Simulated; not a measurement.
# CsCdCl3H, RPBE: a self-consistent calculation at fixed positions

Program: an electronic-structure code (development build), plane waves with its own PAW datasets. The cell is a crystal's, with a point defect. It was generated, and needn't be a real material.

## Input

Lengths are in Å, energies in eV and positions fractional. Keys for the starting density, mixing and convergence are left out.

```yaml
crystal:
  lattice:
    - [5.252045, 0.025269, 0.016805]
    - [0.025269, 5.457562, 0.06818]
    - [0.016805, 0.06818, 5.12654]
  atoms:
    - { symbol: Cs, position: [0.997628, 0.024478, 0.017604] }
    - { symbol: Cd, position: [0.508485, 0.483694, 0.505487] }
    - { symbol: Cl, position: [0.005666, 0.464772, 0.506152] }
    - { symbol: Cl, position: [0.470648, 0.987089, 0.484415] }
    - { symbol: Cl, position: [0.492944, 0.475424, 0.996903] }
    - { symbol: H, position: [0.507339, 0.271605, 0.184712] }
kpoints:
  mp_grid: { grid: [4, 4, 4], shift: [0.0, 0.0, 0.5] }
magnetization:
  spin_polarized: false
scf:
  occupations: { method: fermi_dirac }
  lower_state_search: "off"
hamiltonian:
  pseudopotentials: { kind: paw }
  xc: rpbe
total_charge: -1
basis:
  ecutwfc: 420
```

## Result

- Free energy: -17204.4599 eV per cell, -2867.4100 eV per atom (its zero depends on the PAW datasets)
- Energy extrapolated to zero smearing: -17204.4325 eV per cell
- Valence electrons: 52
- k-points at the start of the run: 32
- Spin: not polarised

Electrons near each atom are the smooth valence density's integral over a sphere (radii in Å: Cs 1.40, Cd 1.40, Cl 1.28, H 0.66). The spheres may overlap, only waves up to 11 Å⁻¹ are summed, and the values aren't ionic charges.

| Atom | Electrons |
|---|---|
| Cs 1 | 6.75 |
| Cd 2 | 18.97 |
| Cl 3 | 6.32 |
| Cl 4 | 6.30 |
| Cl 5 | 6.47 |
| H 6 | 0.73 |

Long-wave Fourier components of the smooth valence density, as its integral over the cell times exp(-iG·r), in electrons:

| h k l | d, Å | Re | Im |
|---|---|---|---|
| 0 1 0 | 5.456 | -17.0 | -5.27 |
| 1 0 0 | 5.252 | -17.8 | -0.46 |
| 0 0 1 | 5.125 | -16.8 | -1.04 |
| 1 1 0 | 3.801 | 15.3 | -0.34 |
| 0 1 1 | 3.784 | 14.3 | -1.10 |
| 1 -1 0 | 3.766 | 14.9 | -2.17 |
| 0 1 -1 | 3.688 | 15.4 | 2.18 |
| 1 0 1 | 3.680 | 14.5 | 0.26 |
| 1 0 -1 | 3.656 | 14.5 | -0.15 |
| 1 1 1 | 3.087 | 0.72 | 1.84 |
| 1 -1 -1 | 3.054 | 0.90 | 1.05 |
| 1 1 -1 | 3.021 | -0.52 | 1.18 |
| 1 -1 1 | 3.016 | -0.41 | 1.81 |
| 0 2 0 | 2.728 | 22.7 | 4.74 |

This state isn't known to be the ground state.
